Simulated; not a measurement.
# Ga7P8, r2SCAN: a self-consistent calculation at fixed positions

Program: an electronic-structure code (development build), plane waves with its own PAW datasets. The cell is a crystal's, with a point defect. It was generated, and needn't be a real material.

## Input

Lengths are in Å, energies in eV and positions fractional. Keys for the starting density, mixing and convergence are left out.

```yaml
crystal:
  lattice:
    - [0.0, 5.4900884, 5.4900884]
    - [5.4900884, 0.0, 5.4900884]
    - [5.4900884, 5.4900884, 0.0]
  atoms:
    - { symbol: Ga, position: [0.0, 0.0, 0.5] }
    - { symbol: Ga, position: [0.0, 0.5, 0.0] }
    - { symbol: Ga, position: [0.0, 0.5, 0.5] }
    - { symbol: Ga, position: [0.5, 0.0, 0.0] }
    - { symbol: Ga, position: [0.5, 0.0, 0.5] }
    - { symbol: Ga, position: [0.5, 0.5, 0.0] }
    - { symbol: Ga, position: [0.5, 0.5, 0.5] }
    - { symbol: P, position: [0.128566297, 0.128566297, 0.128566297], spin: 0.5 }
    - { symbol: P, position: [0.128566297, 0.128566297, 0.61430111], spin: 0.5 }
    - { symbol: P, position: [0.128566297, 0.61430111, 0.128566297], spin: 0.5 }
    - { symbol: P, position: [0.125, 0.625, 0.625] }
    - { symbol: P, position: [0.61430111, 0.128566297, 0.128566297], spin: 0.5 }
    - { symbol: P, position: [0.625, 0.125, 0.625] }
    - { symbol: P, position: [0.625, 0.625, 0.125] }
    - { symbol: P, position: [0.625, 0.625, 0.625] }
kpoints:
  mp_grid: { grid: [3, 3, 3], shift: [0.0, 0.0, 0.0] }
magnetization:
  spin_polarized: true
scf:
  occupations: { method: fermi_dirac, width: 0.0134 }
hamiltonian:
  pseudopotentials: { kind: paw }
  xc: r2scan
basis:
  ecutwfc: 500
total_charge: -1
```

## Result

- Free energy: -32602.9193 eV per cell, -2173.5280 eV per atom (its zero depends on the PAW datasets)
- Energy extrapolated to zero smearing: -32602.9184 eV per cell
- Valence electrons: 132
- k-points at the start of the run: 4
- Spin: collinear
- Total spin moment of the cell: about 2.0 μB

Electrons near each atom are the smooth valence density's integral over a sphere (radii in Å: Ga 1.40, P 1.39). The spheres may overlap, only waves up to 11 Å⁻¹ are summed, and the values aren't ionic charges. The spin moments are the program's own, from other spheres that don't overlap.

| Atom | Electrons | Spin moment, μB |
|---|---|---|
| Ga 1 | 12.32 | 0.00 |
| Ga 2 | 12.32 | 0.00 |
| Ga 3 | 12.32 | 0.00 |
| Ga 4 | 12.32 | 0.00 |
| Ga 5 | 12.32 | 0.00 |
| Ga 6 | 12.32 | 0.00 |
| Ga 7 | 12.28 | 0.00 |
| P 8 | 4.52 | 0.27 |
| P 9 | 4.52 | 0.27 |
| P 10 | 4.52 | 0.27 |
| P 11 | 4.68 | 0.00 |
| P 12 | 4.52 | 0.27 |
| P 13 | 4.68 | 0.00 |
| P 14 | 4.68 | 0.00 |
| P 15 | 4.68 | 0.00 |

Long-wave Fourier components of the smooth valence density, as its integral over the cell times exp(-iG·r), in electrons:

| h k l | d, Å | Re | Im |
|---|---|---|---|
| 0 0 1 | 6.339 | -11.9 | -0.47 |
| 0 1 0 | 6.339 | -11.9 | -0.47 |
| 1 0 0 | 6.339 | -11.9 | -0.47 |
| 1 1 1 | 6.339 | -11.9 | 0.47 |
| 0 1 1 | 5.490 | -12.0 | 0.00 |
| 1 0 1 | 5.490 | -12.0 | 0.00 |
| 1 1 0 | 5.490 | -12.0 | 0.00 |
| 0 1 -1 | 3.882 | -10.1 | 0.00 |
| 1 0 -1 | 3.882 | -10.1 | 0.00 |
| 1 1 2 | 3.882 | -10.1 | 0.00 |
| 1 2 1 | 3.882 | -10.1 | 0.00 |
| 1 -1 0 | 3.882 | -10.1 | 0.00 |
| 2 1 1 | 3.882 | -10.1 | 0.00 |
| 0 1 2 | 3.311 | -9.51 | 0.18 |

This state isn't known to be the ground state.
